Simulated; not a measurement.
# Au3Eu3In3, a composed functional: a self-consistent calculation at fixed positions

Program: an electronic-structure code (development build), plane waves with its own PAW datasets. The cell is a known structure type with other elements put in, at an estimated volume. It was generated, and needn't be a real material.

## Input

Lengths are in Å, energies in eV and positions fractional. Keys for the starting density, mixing and convergence are left out.

```yaml
crystal:
  lattice:
    - [4.002822, 6.93309, 0.0]
    - [-4.002822, 6.93309, 0.0]
    - [0.0, 0.0, 4.066838]
  atoms:
    - { symbol: Au, position: [0.3333, 0.3334, 0.0] }
    - { symbol: Au, position: [0.6667, 0.6666, 0.0] }
    - { symbol: Eu, position: [0.585, 0.415, 0.5] }
    - { symbol: Eu, position: [0.415, 0.0, 0.5] }
    - { symbol: Eu, position: [0.0, 0.585, 0.5] }
    - { symbol: Au, position: [0.0, 0.0, 0.5] }
    - { symbol: In, position: [0.245, 0.755, 0.0] }
    - { symbol: In, position: [0.755, 0.0, 0.0] }
    - { symbol: In, position: [0.0, 0.245, 0.0] }
kpoints:
  mp_grid: { grid: [3, 3, 5], shift: [0.0, 0.0, 0.5] }
magnetization:
  spin_polarized: false
scf:
  occupations: { method: fermi_dirac, width: 0.108 }
  lower_state_search: standard
hamiltonian:
  pseudopotentials: { kind: paw }
  xc: { exchange: r2scan, correlation: pbesol }
basis:
  ecutwfc: 500
```

## Result

- Free energy: -82753.5841 eV per cell, -9194.8427 eV per atom (its zero depends on the PAW datasets)
- Energy extrapolated to zero smearing: -82753.3357 eV per cell
- Valence electrons: 147
- k-points at the start of the run: 23 (the crystal's symmetry wasn't imposed)
- Spin: not polarised

Electrons near each atom are the smooth valence density's integral over a sphere (radii in Å: Au 1.40, Eu 1.40, In 1.40). The spheres may overlap, only waves up to 11 Å⁻¹ are summed, and the values aren't ionic charges.

| Atom | Electrons |
|---|---|
| Au 1 | 17.90 |
| Au 2 | 17.90 |
| Eu 3 | 14.66 |
| Eu 4 | 14.66 |
| Eu 5 | 14.66 |
| Au 6 | 17.98 |
| In 7 | 11.48 |
| In 8 | 11.48 |
| In 9 | 11.48 |

Long-wave Fourier components of the smooth valence density, as the integral over the cell of the density times exp(-iG·r), in electrons:

| h k l | d, Å | Re | Im |
|---|---|---|---|
| 0 1 0 | 6.933 | 1.50 | 0.00 |
| 1 0 0 | 6.933 | 1.51 | 0.00 |
| 1 1 0 | 6.933 | 1.51 | 0.00 |
| 0 0 1 | 4.067 | 6.97 | 0.00 |
| 1 -1 0 | 4.003 | 19.7 | -4.35 |
| 1 2 0 | 4.003 | 19.7 | -4.35 |
| 2 1 0 | 4.003 | 19.7 | 4.36 |
| 0 1 1 | 3.508 | -9.71 | 0.00 |
| 0 1 -1 | 3.508 | -9.71 | 0.00 |
| 1 0 1 | 3.508 | -9.69 | -0.01 |
| 1 0 -1 | 3.508 | -9.69 | 0.00 |
| 1 1 1 | 3.508 | -9.69 | 0.00 |
| 1 1 -1 | 3.508 | -9.69 | 0.00 |
| 0 2 0 | 3.466 | 12.6 | 0.00 |

This state isn't known to be the ground state. Spin polarisation was switched off, and a magnetic state may lie much lower.
